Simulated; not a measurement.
# Y2C2I2, ωPBEh: a self-consistent calculation at fixed positions

Program: an electronic-structure code (development build), plane waves with its own PAW datasets. The cell is strained, with displaced atoms. It was generated, and needn't be a real material.

## Input

Lengths are in Å, energies in eV and positions fractional. Keys for the starting density, mixing and convergence are left out.

```yaml
crystal:
  lattice:
    - [-0.022611, 3.733117, 0.018142]
    - [3.487044, -1.887538, -0.028014]
    - [0.579412, -0.051961, -9.979218]
  atoms:
    - { symbol: "Y", position: [0.122945, 0.290119, 0.864509] }
    - { symbol: "Y", position: [0.867885, 0.733814, 0.144713] }
    - { symbol: C, position: [0.442413, 0.879701, 0.958421] }
    - { symbol: C, position: [0.588091, 0.147976, 0.029802] }
    - { symbol: I, position: [0.184798, 0.350235, 0.324311] }
    - { symbol: I, position: [0.832444, 0.65114, 0.669518] }
kpoints:
  mp_grid: { grid: [4, 4, 1], shift: [0, 0, 0] }
magnetization:
  spin_polarized: false
scf:
  occupations: { method: fermi_dirac }
hamiltonian:
  pseudopotentials: { kind: paw }
  xc: wpbeh
basis:
  ecutwfc: 420
```

## Result

The hybrid ran on the mesh above. Its free energy and density were then corrected to a 6×5×2 mesh, by adding the change that a PBE run showed between the two meshes.

- Free energy: -23234.3954 eV per cell, -3872.3992 eV per atom (its zero depends on the PAW datasets)
- Valence electrons: 64
- k-points at the start of the run: 10
- Spin: not polarised

Electrons near each atom are the smooth valence density's integral over a sphere (radii in Å: Y 1.40, C 1.06, I 1.40). The spheres may overlap, only waves up to 11 Å⁻¹ are summed, and the values aren't ionic charges.

| Atom | Electrons |
|---|---|
| Y 1 | 9.09 |
| Y 2 | 9.05 |
| C 3 | 4.56 |
| C 4 | 4.55 |
| I 5 | 15.29 |
| I 6 | 15.24 |

Long-wave Fourier components of the smooth valence density, as its integral over the cell times exp(-iG·r), in electrons:

| h k l | d, Å | Re | Im |
|---|---|---|---|
| 0 0 1 | 9.976 | 5.28 | -0.36 |
| 0 0 2 | 4.988 | -12.5 | -0.01 |
| 0 1 0 | 3.469 | -12.0 | -0.10 |
| 0 1 1 | 3.342 | 0.09 | -1.06 |
| 0 0 3 | 3.325 | 15.7 | 2.64 |
| 1 -1 0 | 3.303 | 12.0 | 0.26 |
| 1 0 0 | 3.272 | 13.1 | 0.16 |
| 0 1 -1 | 3.214 | 15.5 | -0.58 |
| 1 -1 -1 | 3.172 | -14.3 | 3.17 |
| 1 0 1 | 3.128 | -13.9 | 0.96 |
| 1 -1 1 | 3.100 | 4.10 | -0.71 |
| 1 0 -1 | 3.089 | 6.06 | -0.32 |
| 0 1 2 | 2.936 | 31.0 | -0.69 |
| 1 -1 -2 | 2.804 | 12.5 | 0.54 |

This state isn't known to be the ground state.
